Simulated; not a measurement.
# Ir4Cm2, r2SCAN: a self-consistent calculation at fixed positions

Program: an electronic-structure code (development build), plane waves with its own PAW datasets. The cell matches entry 1524325 of the Crystallography Open Database, at 1.038 times its volume per atom.

## Input

Lengths are in Å, energies in eV and positions fractional. Keys for the starting density, mixing and convergence are left out.

```yaml
crystal:
  lattice:
    - [0.0, 3.828217, 3.828217]
    - [3.828217, 0.0, 3.828217]
    - [3.828217, 3.828217, 0.0]
  atoms:
    - { symbol: Ir, position: [0.625, 0.625, 0.625] }
    - { symbol: Ir, position: [0.125, 0.625, 0.625] }
    - { symbol: Ir, position: [0.625, 0.625, 0.125] }
    - { symbol: Ir, position: [0.625, 0.125, 0.625] }
    - { symbol: Cm, position: [0.0, 0.0, 0.0] }
    - { symbol: Cm, position: [0.25, 0.25, 0.25] }
kpoints:
  mp_grid: { grid: [4, 4, 4], shift: [0.0, 0.0, 0.0] }
magnetization:
  spin_polarized: false
scf:
  occupations: { method: fermi_dirac, width: 0.0164 }
  lower_state_search: standard
hamiltonian:
  pseudopotentials: { kind: paw }
  xc: r2scan
basis:
  ecutwfc: 500
```

## Result

- Free energy: -80187.2261 eV per cell, -13364.5377 eV per atom (its zero depends on the PAW datasets)
- Energy extrapolated to zero smearing: -80187.2209 eV per cell
- Valence electrons: 104
- k-points at the start of the run: 36 (the crystal's symmetry wasn't imposed)
- Spin: not polarised

Electrons near each atom are the smooth valence density's integral over a sphere (radii in Å: Ir 1.40, Cm 1.40). The spheres may overlap, only waves up to 11 Å⁻¹ are summed, and the values aren't ionic charges.

| Atom | Electrons |
|---|---|
| Ir 1 | 16.06 |
| Ir 2 | 16.06 |
| Ir 3 | 16.06 |
| Ir 4 | 16.06 |
| Cm 5 | 15.51 |
| Cm 6 | 15.51 |

Long-wave Fourier components of the smooth valence density, as its integral over the cell times exp(-iG·r), in electrons:

| h k l | d, Å | Re | Im |
|---|---|---|---|
| 0 1 0 | 4.420 | -5.54 | 5.54 |
| 1 0 0 | 4.420 | -5.54 | 5.54 |
| 0 0 1 | 4.420 | -5.54 | 5.54 |
| 1 1 1 | 4.420 | -5.54 | -5.54 |
| 1 -1 0 | 2.707 | 16.9 | 0.00 |
| 0 1 -1 | 2.707 | 16.9 | 0.00 |
| 1 0 -1 | 2.707 | 16.9 | 0.00 |
| 1 2 1 | 2.707 | 16.9 | 0.00 |
| 2 1 1 | 2.707 | 16.9 | 0.00 |
| 1 1 2 | 2.707 | 16.9 | 0.00 |
| 0 2 1 | 2.308 | 17.2 | 17.2 |
| 2 0 1 | 2.308 | 17.2 | 17.2 |
| 1 1 -1 | 2.308 | 17.2 | -17.2 |
| 1 2 0 | 2.308 | 17.2 | 17.2 |

This state isn't known to be the ground state.
